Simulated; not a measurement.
# EuGa4, a composed functional: a self-consistent calculation at fixed positions

Program: an electronic-structure code (development build), plane waves with its own PAW datasets. The cell is a known structure type with other elements put in, at an estimated volume. It was generated, and needn't be a real material.

## Input

Lengths are in Å, energies in eV and positions fractional. Keys for the starting density, mixing and convergence are left out.

```yaml
crystal:
  lattice:
    - [0.0, 4.41107842, 0.0]
    - [4.41107842, 0.0, 0.0]
    - [2.2055397, 2.2055397, -5.32118493]
  atoms:
    - { symbol: Eu, position: [0.0, 0.0, 0.0], spin: 4.9 }
    - { symbol: Ga, position: [0.75, 0.25, 0.5] }
    - { symbol: Ga, position: [0.25, 0.75, 0.5] }
    - { symbol: Ga, position: [0.38299, 0.38299, 0.23402] }
    - { symbol: Ga, position: [0.61701, 0.61701, 0.76598] }
  symmetry: { detect: false, time_reversal: true }
kpoints:
  mp_grid: { grid: [5, 5, 4], shift: [0, 0, 0] }
magnetization:
  spin_polarized: true
scf:
  occupations: { method: gaussian, width: 0.1344 }
hamiltonian:
  pseudopotentials: { kind: paw }
  xc:
    exchange: pbe
    correlation: pbe
    exx: { coeff: 0.384, omega: 0.147 }
basis:
  ecutwfc: 420
```

## Result

- Free energy: -23907.5175 eV per cell, -4781.5035 eV per atom (its zero depends on the PAW datasets)
- Energy extrapolated to zero smearing: -23907.5127 eV per cell
- Valence electrons: 69
- k-points at the start of the run: 51
- Spin: collinear
- Total spin moment of the cell: about 7.0 μB

Electrons near each atom are the smooth valence density's integral over a sphere (radii in Å: Eu 1.40, Ga 1.40). The spheres may overlap, only waves up to 11 Å⁻¹ are summed, and the values aren't ionic charges. The spin moments are the program's own, from other spheres that don't overlap.

| Atom | Electrons | Spin moment, μB |
|---|---|---|
| Eu 1 | 14.80 | 6.98 |
| Ga 2 | 12.06 | -0.01 |
| Ga 3 | 12.06 | -0.01 |
| Ga 4 | 12.19 | -0.01 |
| Ga 5 | 12.19 | -0.01 |

Long-wave Fourier components of the smooth valence density, as its integral over the cell times exp(-iG·r), in electrons:

| h k l | d, Å | Re | Im |
|---|---|---|---|
| 0 0 1 | 5.321 | -6.66 | 0.00 |
| 0 1 1 | 4.075 | -3.44 | 0.00 |
| 1 0 1 | 4.075 | -3.44 | 0.00 |
| 0 1 0 | 4.075 | -3.45 | 0.00 |
| 1 0 0 | 4.075 | -3.45 | 0.00 |
| 1 -1 0 | 3.119 | 10.0 | 0.00 |
| 1 1 1 | 3.119 | 10.0 | 0.00 |
| 0 1 2 | 2.764 | 19.4 | 0.00 |
| 1 0 2 | 2.764 | 19.4 | 0.00 |
| 0 1 -1 | 2.764 | 19.4 | 0.00 |
| 1 0 -1 | 2.764 | 19.4 | 0.00 |
| 1 1 2 | 2.691 | 27.6 | 0.00 |
| 1 -1 1 | 2.691 | 27.6 | 0.00 |
| 1 -1 -1 | 2.691 | 27.6 | 0.00 |

This state isn't known to be the ground state.
